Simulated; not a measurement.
# Se4Cl3Hg6, a composed functional: a self-consistent calculation at fixed positions

Program: an electronic-structure code (development build), plane waves with its own PAW datasets. The cell is a crystal's, with a point defect. It was generated, and needn't be a real material.

## Input

Lengths are in Å, energies in eV and positions fractional. Keys for the starting density, mixing and convergence are left out.

```yaml
crystal:
  lattice:
    - [-4.48837, 4.499666, 4.504195]
    - [4.481414, -4.540619, 4.538191]
    - [4.538801, 4.591049, -4.545147]
  atoms:
    - { symbol: Se, position: [0.543579, 0.524717, 0.564697] }
    - { symbol: Se, position: [0.488892, 0.002572, 0.921797] }
    - { symbol: Se, position: [0.932059, 0.468539, 0.998235] }
    - { symbol: Se, position: [0.01079, 0.922321, 0.483057] }
    - { symbol: Cl, position: [0.993929, 0.02666, 0.033556] }
    - { symbol: Cl, position: [0.454459, 0.993542, 0.486597] }
    - { symbol: Cl, position: [0.470615, 0.540862, 0.039595] }
    - { symbol: Hg, position: [0.325541, 0.607688, 0.376411] }
    - { symbol: Hg, position: [0.762827, 0.916198, 0.146316] }
    - { symbol: Hg, position: [0.330007, 0.249034, 0.557211] }
    - { symbol: Hg, position: [0.146156, 0.709214, 0.921362] }
    - { symbol: Hg, position: [0.532233, 0.350338, 0.297421] }
    - { symbol: Hg, position: [0.982221, 0.252621, 0.788853] }
kpoints:
  mp_grid: { grid: [3, 3, 3], shift: [0.0, 0.5, 0.0] }
magnetization:
  spin_polarized: false
scf:
  occupations: { method: fermi_dirac }
  lower_state_search: "off"
hamiltonian:
  pseudopotentials: { kind: paw }
  xc: { exchange: rpw86, correlation: pbe }
basis:
  ecutwfc: 420
```

## Result

- Free energy: -108659.3530 eV per cell, -8358.4118 eV per atom (its zero depends on the PAW datasets)
- Energy extrapolated to zero smearing: -108659.2933 eV per cell
- Valence electrons: 205
- k-points at the start of the run: 14
- Spin: not polarised

Electrons near each atom are the smooth valence density's integral over a sphere (radii in Å: Se 1.40, Cl 1.28, Hg 1.40). The spheres may overlap, only waves up to 11 Å⁻¹ are summed, and the values aren't ionic charges.

| Atom | Electrons |
|---|---|
| Se 1 | 16.20 |
| Se 2 | 14.74 |
| Se 3 | 15.32 |
| Se 4 | 14.85 |
| Cl 5 | 6.29 |
| Cl 6 | 6.27 |
| Cl 7 | 6.19 |
| Hg 8 | 18.66 |
| Hg 9 | 18.61 |
| Hg 10 | 18.81 |
| Hg 11 | 18.51 |
| Hg 12 | 18.91 |
| Hg 13 | 18.73 |

Long-wave Fourier components of the smooth valence density, as its integral over the cell times exp(-iG·r), in electrons:

| h k l | d, Å | Re | Im |
|---|---|---|---|
| 0 1 -1 | 6.440 | -5.51 | 13.1 |
| 0 0 1 | 6.439 | 1.65 | -3.70 |
| 1 0 -1 | 6.391 | 23.1 | -0.44 |
| 1 0 0 | 6.382 | -10.6 | -16.9 |
| 0 1 0 | 6.381 | -8.47 | -5.81 |
| 1 -1 0 | 6.367 | 14.3 | 6.38 |
| 1 -1 1 | 4.545 | -54.9 | -4.03 |
| 1 1 -1 | 4.521 | -62.1 | 12.5 |
| 1 -1 -1 | 4.510 | -52.8 | 35.0 |
| 0 1 -2 | 3.729 | 12.8 | 31.8 |
| 1 1 -2 | 3.713 | -5.80 | -16.4 |
| 1 0 -2 | 3.710 | -26.4 | -23.2 |
| 1 0 1 | 3.705 | 42.8 | 43.6 |
| 1 -2 1 | 3.699 | -1.76 | -31.1 |

This state isn't known to be the ground state.
